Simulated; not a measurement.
# Mn2O6Pb2, PBE +U: a self-consistent calculation at fixed positions

Program: an electronic-structure code (development build), plane waves with its own PAW datasets. The cell is a known structure type with other elements put in, at an estimated volume. It was generated, and needn't be a real material.

## Input

Lengths are in Å, energies in eV and positions fractional. Keys for the starting density, mixing and convergence are left out.

```yaml
crystal:
  lattice:
    - [0.0, 3.72975871, 3.72975871]
    - [3.72975871, 0.0, 3.72975871]
    - [3.72975871, 3.72975871, 0.0]
  atoms:
    - { symbol: Mn, position: [0.0, 0.0, 0.0], spin: 3.0 }
    - { symbol: Mn, position: [0.5, 0.5, 0.5], spin: 3.0 }
    - { symbol: O, position: [0.75, 0.25, 0.25] }
    - { symbol: O, position: [0.25, 0.75, 0.75] }
    - { symbol: O, position: [0.25, 0.75, 0.25] }
    - { symbol: O, position: [0.75, 0.25, 0.75] }
    - { symbol: O, position: [0.25, 0.25, 0.75] }
    - { symbol: O, position: [0.75, 0.75, 0.25] }
    - { symbol: Pb, position: [0.25, 0.25, 0.25] }
    - { symbol: Pb, position: [0.75, 0.75, 0.75] }
kpoints:
  mp_grid: { grid: [4, 4, 4], shift: [0.0, 0.0, 0.0] }
magnetization:
  spin_polarized: true
scf:
  occupations: { method: fermi_dirac }
hamiltonian:
  pseudopotentials: { kind: paw }
  xc: pbe
  hubbard:
    projectors: all-electron-ortho-atomic
    sites: [{ species: Mn, l: d, u_eff: 6.77 }]
basis:
  ecutwfc: 420
```

## Result

- Free energy: -35004.2426 eV per cell, -3500.4243 eV per atom (its zero depends on the PAW datasets)
- Energy extrapolated to zero smearing: -35004.1794 eV per cell
- Valence electrons: 94
- k-points at the start of the run: 8
- Spin: collinear
- Total spin moment of the cell: about 6.1 μB

Electrons near each atom are the smooth valence density's integral over a sphere (radii in Å: Mn 1.40, O 0.95, Pb 1.40). The spheres may overlap, only waves up to 11 Å⁻¹ are summed, and the values aren't ionic charges. The spin moments are the program's own, from other spheres that don't overlap.

| Atom | Electrons | Spin moment, μB |
|---|---|---|
| Mn 1 | 16.21 | 3.10 |
| Mn 2 | 16.21 | 3.10 |
| O 3 | 5.77 | -0.16 |
| O 4 | 5.77 | -0.16 |
| O 5 | 5.77 | -0.16 |
| O 6 | 5.77 | -0.16 |
| O 7 | 5.77 | -0.16 |
| O 8 | 5.77 | -0.16 |
| Pb 9 | 11.89 | -0.06 |
| Pb 10 | 11.89 | -0.06 |

Long-wave Fourier components of the smooth valence density, as the integral over the cell of the density times exp(-iG·r), in electrons:

| h k l | d, Å | Re | Im |
|---|---|---|---|
| 0 1 1 | 3.730 | 14.8 | 0.00 |
| 1 0 1 | 3.730 | 14.8 | 0.00 |
| 1 1 0 | 3.730 | 14.8 | 0.00 |
| 0 1 -1 | 2.637 | 23.5 | 0.00 |
| 1 0 -1 | 2.637 | 23.5 | 0.00 |
| 1 1 2 | 2.637 | 23.5 | 0.00 |
| 1 2 1 | 2.637 | 23.5 | 0.00 |
| 1 -1 0 | 2.637 | 23.5 | 0.00 |
| 2 1 1 | 2.637 | 23.5 | 0.00 |
| 0 0 2 | 2.153 | -13.8 | 0.00 |
| 0 2 0 | 2.153 | -13.8 | 0.00 |
| 2 0 0 | 2.153 | -13.8 | 0.00 |
| 2 2 2 | 2.153 | -13.8 | 0.00 |
| 0 2 2 | 1.865 | 37.8 | 0.00 |

This state isn't known to be the ground state.
